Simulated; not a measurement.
# Sn4Cu4Gd3, PBE: a self-consistent calculation at fixed positions

Program: an electronic-structure code (development build), plane waves with its own PAW datasets. The cell is a slab in vacuum. It was generated, and needn't be a real material.

## Input

Lengths are in Å, energies in eV and positions fractional. Keys for the starting density, mixing and convergence are left out.

```yaml
crystal:
  lattice:
    - [4.471053, 0.0, 0.0]
    - [2.856145, -8.082497, 0.0]
    - [0.0, 0.0, 15.272903]
  atoms:
    - { symbol: Sn, position: [0.341478, 0.308434, 0.315413] }
    - { symbol: Sn, position: [0.447182, 0.07388, 0.082103] }
    - { symbol: Cu, position: [0.564862, 0.858572, 0.197742] }
    - { symbol: Cu, position: [0.213332, 0.55151, 0.202639] }
    - { symbol: Cu, position: [0.492449, 0.993542, 0.347325] }
    - { symbol: Cu, position: [0.276624, 0.403207, 0.051711] }
    - { symbol: Gd, position: [0.906364, 0.191971, 0.204219] }
    - { symbol: Gd, position: [0.706125, 0.604727, 0.349037] }
    - { symbol: Gd, position: [0.121918, 0.794222, 0.054457] }
    - { symbol: Sn, position: [0.728346, 0.540682, 0.111064] }
    - { symbol: Sn, position: [0.069228, 0.857999, 0.287589] }
kpoints:
  mp_grid: { grid: [4, 3, 1], shift: [0.0, 0.0, 0.0] }
magnetization:
  spin_polarized: false
scf:
  occupations: { method: fermi_dirac }
  lower_state_search: "off"
hamiltonian:
  pseudopotentials: { kind: paw }
  xc: pbe
basis:
  ecutwfc: 420
```

## Result

- Free energy: -78573.1026 eV per cell, -7143.0093 eV per atom (its zero depends on the PAW datasets)
- Energy extrapolated to zero smearing: -78571.7879 eV per cell
- Valence electrons: 186
- k-points at the start of the run: 7
- Spin: not polarised

Electrons near each atom are the smooth valence density's integral over a sphere (radii in Å: Sn 1.40, Cu 1.40, Gd 1.40). The spheres may overlap, only waves up to 11 Å⁻¹ are summed, and the values aren't ionic charges.

| Atom | Electrons |
|---|---|
| Sn 1 | 12.40 |
| Sn 2 | 12.39 |
| Cu 3 | 18.66 |
| Cu 4 | 18.59 |
| Cu 5 | 18.43 |
| Cu 6 | 18.38 |
| Gd 7 | 15.95 |
| Gd 8 | 15.84 |
| Gd 9 | 15.86 |
| Sn 10 | 12.43 |
| Sn 11 | 12.46 |

Long-wave Fourier components of the smooth valence density, as the integral over the cell of the density times exp(-iG·r), in electrons:

| h k l | d, Å | Re | Im |
|---|---|---|---|
| 0 0 1 | 15.273 | 43.6 | -135 |
| 0 1 0 | 8.082 | -2.53 | 15.9 |
| 0 0 2 | 7.636 | -38.7 | -27.3 |
| 0 1 1 | 7.144 | 0.60 | -1.91 |
| 0 1 -1 | 7.144 | -25.1 | 2.88 |
| 0 1 2 | 5.551 | -9.99 | 6.67 |
| 0 1 -2 | 5.551 | -9.98 | -19.9 |
| 0 0 3 | 5.091 | 21.6 | -14.5 |
| 1 1 0 | 4.384 | -27.6 | 12.9 |
| 0 1 3 | 4.308 | 4.13 | 8.21 |
| 0 1 -3 | 4.308 | 7.48 | -9.63 |
| 1 0 0 | 4.216 | -20.9 | -21.7 |
| 1 1 1 | 4.214 | 8.56 | 37.3 |
| 1 1 -1 | 4.214 | 2.25 | -2.98 |

This state isn't known to be the ground state. Spin polarisation was switched off, and a magnetic state may lie much lower.
